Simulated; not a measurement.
# CeP2O6H2, r2SCAN: a self-consistent calculation at fixed positions

Program: an electronic-structure code (development build), plane waves with its own PAW datasets. The cell is strained, with displaced atoms. It was generated, and needn't be a real material.

## Input

Lengths are in Å, energies in eV and positions fractional. Keys for the starting density, mixing and convergence are left out.

```yaml
crystal:
  lattice:
    - [2.773874, 4.995614, -0.008599]
    - [-2.828745, 5.027294, -0.084624]
    - [0.075008, -0.053103, 5.636635]
  atoms:
    - { symbol: Ce, position: [0.011535, 0.016086, 0.502322] }
    - { symbol: P, position: [0.628545, 0.644958, 0.176387] }
    - { symbol: P, position: [0.325309, 0.346356, 0.814599] }
    - { symbol: O, position: [0.768616, 0.843343, 0.293498] }
    - { symbol: O, position: [0.355768, 0.789363, 0.283376] }
    - { symbol: O, position: [0.813941, 0.371056, 0.248651] }
    - { symbol: O, position: [0.602554, 0.19037, 0.675903] }
    - { symbol: O, position: [0.213253, 0.174368, 0.74117] }
    - { symbol: O, position: [0.182872, 0.62627, 0.738391] }
    - { symbol: H, position: [0.663997, 0.668645, 0.924124] }
    - { symbol: H, position: [0.292838, 0.372759, 0.063225] }
kpoints:
  mp_grid: { grid: [4, 4, 3], shift: [0.5, 0.0, 0.5] }
magnetization:
  spin_polarized: false
scf:
  occupations: { method: fermi_dirac }
  lower_state_search: standard
hamiltonian:
  pseudopotentials: { kind: paw }
  xc: r2scan
basis:
  ecutwfc: 500
```

## Result

- Free energy: -11557.8003 eV per cell, -1050.7091 eV per atom (its zero depends on the PAW datasets)
- Energy extrapolated to zero smearing: -11557.7939 eV per cell
- Valence electrons: 60
- k-points at the start of the run: 24
- Spin: not polarised

Electrons near each atom are the smooth valence density's integral over a sphere (radii in Å: Ce 1.40, P 1.39, O 0.95, H 0.66). The spheres may overlap, only waves up to 11 Å⁻¹ are summed, and the values aren't ionic charges.

| Atom | Electrons |
|---|---|
| Ce 1 | 9.33 |
| P 2 | 8.57 |
| P 3 | 9.32 |
| O 4 | 5.63 |
| O 5 | 6.06 |
| O 6 | 6.02 |
| O 7 | 5.91 |
| O 8 | 5.99 |
| O 9 | 6.00 |
| H 10 | 0.71 |
| H 11 | 0.77 |

Long-wave Fourier components of the smooth valence density, as its integral over the cell times exp(-iG·r), in electrons:

| h k l | d, Å | Re | Im |
|---|---|---|---|
| 0 0 1 | 5.634 | -9.96 | 0.00 |
| 1 1 0 | 5.011 | 5.58 | -0.46 |
| 0 1 0 | 4.912 | 4.49 | -0.90 |
| 1 0 0 | 4.867 | 2.16 | -1.97 |
| 1 1 -1 | 3.779 | 7.08 | 1.10 |
| 0 1 -1 | 3.763 | -22.9 | 0.49 |
| 1 1 1 | 3.710 | -21.6 | -4.29 |
| 1 0 1 | 3.709 | 9.70 | -0.49 |
| 1 0 -1 | 3.657 | -20.4 | -1.53 |
| 0 1 1 | 3.644 | 3.38 | 0.80 |
| 1 2 0 | 2.883 | -0.28 | 1.67 |
| 2 1 0 | 2.855 | 1.89 | -2.77 |
| 0 0 2 | 2.817 | -19.9 | -0.82 |
| 1 -1 0 | 2.800 | -0.05 | 1.11 |

This state isn't known to be the ground state.
